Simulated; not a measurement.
# Sn4P4Li3Sb3, r2SCAN: a self-consistent calculation at fixed positions

Program: an electronic-structure code (development build), plane waves with its own PAW datasets. The cell is a stack of two films. It was generated, and needn't be a real material.

## Input

Lengths are in Å, energies in eV and positions fractional. Keys for the starting density, mixing and convergence are left out.

```yaml
crystal:
  lattice:
    - [3.965706, 0.071283, -0.206535]
    - [-1.921908, -3.621949, 0.134344]
    - [-1.215114, -0.252033, 21.85315]
  atoms:
    - { symbol: Sn, position: [0.009294, 0.880641, 0.044558] }
    - { symbol: Sn, position: [0.305663, 0.441516, 0.179567] }
    - { symbol: Sn, position: [0.621989, 0.056587, 0.326824] }
    - { symbol: Sn, position: [0.92292, 0.647525, 0.468525] }
    - { symbol: P, position: [0.727262, 0.257286, 0.094958] }
    - { symbol: P, position: [0.023578, 0.848698, 0.241813] }
    - { symbol: P, position: [0.286629, 0.453004, 0.386029] }
    - { symbol: P, position: [0.620788, 0.031398, 0.524724] }
    - { symbol: Li, position: [0.557969, 0.519022, 0.680081] }
    - { symbol: Li, position: [0.256331, 0.858871, 0.817756] }
    - { symbol: Li, position: [0.030057, 0.251461, 0.961926] }
    - { symbol: Sb, position: [0.173127, 0.873752, 0.619529] }
    - { symbol: Sb, position: [0.897531, 0.228017, 0.746243] }
    - { symbol: Sb, position: [0.603904, 0.561944, 0.886597] }
kpoints:
  mp_grid: { grid: [5, 5, 1], shift: [0.5, 0.0, 0.0] }
magnetization:
  spin_polarized: false
scf:
  occupations: { method: gaussian, width: 0.1525 }
  lower_state_search: "off"
hamiltonian:
  pseudopotentials: { kind: paw }
  xc: r2scan
basis:
  ecutwfc: 500
```

## Result

- Free energy: -47302.5214 eV per cell, -3378.7515 eV per atom (its zero depends on the PAW datasets)
- Energy extrapolated to zero smearing: -47302.4780 eV per cell
- Valence electrons: 130
- k-points at the start of the run: 13
- Spin: not polarised

Electrons near each atom are the smooth valence density's integral over a sphere (radii in Å: Sn 1.40, P 1.39, Li 1.40, Sb 1.40). The spheres may overlap, only waves up to 11 Å⁻¹ are summed, and the values aren't ionic charges.

| Atom | Electrons |
|---|---|
| Sn 1 | 12.37 |
| Sn 2 | 12.25 |
| Sn 3 | 12.23 |
| Sn 4 | 12.25 |
| P 5 | 4.60 |
| P 6 | 4.48 |
| P 7 | 4.53 |
| P 8 | 4.45 |
| Li 9 | 3.04 |
| Li 10 | 2.84 |
| Li 11 | 2.92 |
| Sb 12 | 12.99 |
| Sb 13 | 13.03 |
| Sb 14 | 13.03 |

Long-wave Fourier components of the smooth valence density, as its integral over the cell times exp(-iG·r), in electrons:

| h k l | d, Å | Re | Im |
|---|---|---|---|
| 0 0 1 | 21.757 | -2.13 | -0.67 |
| 0 0 2 | 10.879 | -2.73 | -2.39 |
| 0 0 3 | 7.253 | -0.52 | -4.59 |
| 0 0 4 | 5.439 | -4.10 | 0.58 |
| 0 0 5 | 4.351 | -5.73 | -5.29 |
| 0 0 6 | 3.626 | 3.05 | -5.22 |
| 0 1 0 | 3.586 | 0.98 | 6.31 |
| 0 1 1 | 3.550 | -8.10 | -6.20 |
| 0 1 -1 | 3.528 | -6.08 | -4.79 |
| 1 -1 -1 | 3.471 | 16.4 | 7.32 |
| 1 0 -1 | 3.463 | 2.63 | -6.93 |
| 1 0 0 | 3.460 | 11.8 | 4.30 |
| 1 -1 0 | 3.458 | 3.02 | -7.45 |
| 0 1 2 | 3.426 | 1.67 | 11.8 |

This state isn't known to be the ground state.
